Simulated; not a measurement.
# Yb2Si4, r2SCAN: a self-consistent calculation at fixed positions

Program: an electronic-structure code (development build), plane waves with its own PAW datasets. The cell is a known structure type with other elements put in, at an estimated volume. It was generated, and needn't be a real material.

## Input

Lengths are in Å, energies in eV and positions fractional. Keys for the starting density, mixing and convergence are left out.

```yaml
crystal:
  lattice:
    - [3.944983, 0.0, 0.0]
    - [1.972491, -7.746801, 0.0]
    - [0.0, 0.0, -3.891959]
  atoms:
    - { symbol: Yb, position: [0.106, 0.788, 0.75] }
    - { symbol: Yb, position: [0.894, 0.212, 0.25] }
    - { symbol: Si, position: [0.75, 0.5, 0.75] }
    - { symbol: Si, position: [0.25, 0.5, 0.25] }
    - { symbol: Si, position: [0.355, 0.29, 0.75] }
    - { symbol: Si, position: [0.645, 0.71, 0.25] }
kpoints:
  mp_grid: { grid: [5, 3, 5], shift: [0.5, 0.5, 0.0] }
magnetization:
  spin_polarized: false
scf:
  occupations: { method: fermi_dirac, width: 0.0217 }
  lower_state_search: standard
hamiltonian:
  pseudopotentials: { kind: paw }
  xc: r2scan
basis:
  ecutwfc: 500
```

## Result

- Free energy: -30167.7397 eV per cell, -5027.9566 eV per atom (its zero depends on the PAW datasets)
- Energy extrapolated to zero smearing: -30167.7361 eV per cell
- Valence electrons: 64
- k-points at the start of the run: 24
- Spin: not polarised

Electrons near each atom are the smooth valence density's integral over a sphere (radii in Å: Yb 1.40, Si 1.40). The spheres may overlap, only waves up to 11 Å⁻¹ are summed, and the values aren't ionic charges.

| Atom | Electrons |
|---|---|
| Yb 1 | 22.20 |
| Yb 2 | 22.20 |
| Si 3 | 3.55 |
| Si 4 | 3.55 |
| Si 5 | 3.50 |
| Si 6 | 3.50 |

Long-wave Fourier components of the smooth valence density, as its integral over the cell times exp(-iG·r), in electrons:

| h k l | d, Å | Re | Im |
|---|---|---|---|
| 0 1 0 | 7.747 | 2.27 | 0.00 |
| 0 2 0 | 3.873 | -33.0 | 0.00 |
| 1 1 0 | 3.823 | 26.9 | 0.00 |
| 1 0 0 | 3.823 | 26.9 | 0.00 |
| 0 1 1 | 3.478 | -31.6 | 0.00 |
| 0 1 -1 | 3.478 | 31.6 | 0.00 |
| 1 2 0 | 3.135 | -12.0 | 0.00 |
| 1 -1 0 | 3.135 | -12.0 | 0.00 |
| 0 2 1 | 2.745 | -14.8 | 0.00 |
| 0 2 -1 | 2.745 | 14.8 | 0.00 |
| 1 0 1 | 2.727 | 18.8 | 0.00 |
| 1 0 -1 | 2.727 | -18.8 | 0.00 |
| 1 1 1 | 2.727 | -18.8 | 0.00 |
| 1 1 -1 | 2.727 | 18.8 | 0.00 |

This state isn't known to be the ground state.
